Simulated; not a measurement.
# LuTl2, r2SCAN: a self-consistent calculation at fixed positions

Program: an electronic-structure code (development build), plane waves with its own PAW datasets. The cell is a known structure type with other elements put in, then strained and with its atoms displaced. It was generated, and needn't be a real material.

## Input

Lengths are in Å, energies in eV and positions fractional. Keys for the starting density, mixing and convergence are left out.

```yaml
crystal:
  lattice:
    - [2.497509, 4.376431, 0.013175]
    - [-2.464619, 4.357442, -0.007641]
    - [0.016475, 0.002529, 4.041311]
  atoms:
    - { symbol: Lu, position: [0.98737, 0.003423, 0.987345] }
    - { symbol: Tl, position: [0.355425, 0.309028, 0.491331] }
    - { symbol: Tl, position: [0.679234, 0.638597, 0.536268] }
kpoints:
  mp_grid: { grid: [4, 4, 5], shift: [0.5, 0.5, 0.5] }
magnetization:
  spin_polarized: false
scf:
  occupations: { method: cold, width: 0.021 }
  lower_state_search: "off"
hamiltonian:
  pseudopotentials: { kind: paw }
  xc: r2scan
basis:
  ecutwfc: 500
```

## Result

- Free energy: -37660.5418 eV per cell, -12553.5139 eV per atom (its zero depends on the PAW datasets)
- Energy extrapolated to zero smearing: -37660.5416 eV per cell
- Valence electrons: 51
- k-points at the start of the run: 40
- Spin: not polarised

Electrons near each atom are the smooth valence density's integral over a sphere (radii in Å: Lu 1.40, Tl 1.40). The spheres may overlap, only waves up to 11 Å⁻¹ are summed, and the values aren't ionic charges.

| Atom | Electrons |
|---|---|
| Lu 1 | 22.63 |
| Tl 2 | 11.38 |
| Tl 3 | 11.39 |

Long-wave Fourier components of the smooth valence density, as its integral over the cell times exp(-iG·r), in electrons:

| h k l | d, Å | Re | Im |
|---|---|---|---|
| 1 1 0 | 4.367 | 11.5 | 0.69 |
| 1 0 0 | 4.328 | 10.3 | 2.69 |
| 0 1 0 | 4.300 | 10.7 | -2.02 |
| 0 0 1 | 4.041 | 1.91 | 3.11 |
| 1 1 1 | 2.968 | 24.8 | 2.07 |
| 1 0 1 | 2.965 | 22.0 | 1.63 |
| 1 1 -1 | 2.964 | 21.4 | 0.27 |
| 0 1 -1 | 2.955 | 25.0 | 0.41 |
| 1 0 -1 | 2.942 | 25.5 | -0.18 |
| 0 1 1 | 2.935 | 21.9 | 1.36 |
| 2 1 0 | 2.519 | 26.3 | 1.52 |
| 1 2 0 | 2.503 | 26.0 | 2.96 |
| 1 -1 0 | 2.481 | 25.5 | -1.39 |
| 2 2 0 | 2.183 | 8.66 | 1.03 |

This state isn't known to be the ground state.
